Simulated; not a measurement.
# SrFeO2, HSE06: a self-consistent calculation at fixed positions

Program: an electronic-structure code (development build), plane waves with its own PAW datasets. The cell is strained, with displaced atoms. It was generated, and needn't be a real material.

## Input

Lengths are in Å, energies in eV and positions fractional. Keys for the starting density, mixing and convergence are left out.

```yaml
crystal:
  lattice:
    - [4.073303, -0.038141, -0.054961]
    - [-0.038141, 4.024828, -0.036843]
    - [-0.047851, -0.032077, 3.559739]
  atoms:
    - { symbol: Sr, position: [0.472413, 0.48257, 0.508933] }
    - { symbol: Fe, position: [0.973337, 0.016083, 0.029271], spin: 4.0 }
    - { symbol: O, position: [0.502608, 0.996608, 0.998977] }
    - { symbol: O, position: [0.976429, 0.489962, 0.999926] }
kpoints:
  mp_grid: { grid: [3, 3, 3], shift: [0, 0, 0] }
magnetization:
  spin_polarized: true
scf:
  occupations: { method: methfessel_paxton, width: 0.2326 }
hamiltonian:
  pseudopotentials: { kind: paw }
  xc: hse06
basis:
  ecutwfc: 420
```

## Result

The hybrid ran on the mesh above. Its free energy and density were then corrected to a 5×5×5 mesh, by adding the change that a PBE run showed between the two meshes.

- Free energy: -9163.6630 eV per cell, -2290.9157 eV per atom (its zero depends on the PAW datasets)
- Valence electrons: 38
- k-points at the start of the run: 14
- Spin: collinear
- Total spin moment of the cell: about 4.2 μB

Electrons near each atom are the smooth valence density's integral over a sphere (radii in Å: Sr 1.40, Fe 1.40, O 0.95). The spheres may overlap, only waves up to 11 Å⁻¹ are summed, and the values aren't ionic charges. The spin moments are the program's own, from other spheres that don't overlap.

| Atom | Electrons | Spin moment, μB |
|---|---|---|
| Sr 1 | 8.06 | -0.01 |
| Fe 2 | 15.63 | 3.39 |
| O 3 | 5.71 | 0.15 |
| O 4 | 5.72 | 0.15 |

Long-wave Fourier components of the smooth valence density, as its integral over the cell times exp(-iG·r), in electrons:

| h k l | d, Å | Re | Im |
|---|---|---|---|
| 1 0 0 | 4.072 | 6.47 | 1.95 |
| 0 1 0 | 4.024 | 6.61 | -2.22 |
| 0 0 1 | 3.558 | 16.5 | -1.88 |
| 1 -1 0 | 2.890 | 6.18 | 3.05 |
| 1 1 0 | 2.835 | 6.37 | 0.99 |
| 1 0 -1 | 2.716 | 13.9 | 5.30 |
| 0 1 -1 | 2.690 | 14.5 | 1.34 |
| 1 0 1 | 2.644 | 14.3 | 0.94 |
| 0 1 1 | 2.641 | 13.9 | -2.87 |
| 1 1 -1 | 2.253 | -0.79 | 0.57 |
| 1 -1 -1 | 2.250 | -1.66 | 3.57 |
| 1 -1 1 | 2.237 | -0.72 | 0.57 |
| 1 1 1 | 2.183 | -0.46 | -2.46 |
| 2 0 0 | 2.036 | 16.5 | 4.46 |

This state isn't known to be the ground state. A hybrid can settle in a wrong state on a partly filled d or f shell, so these values are doubtful.
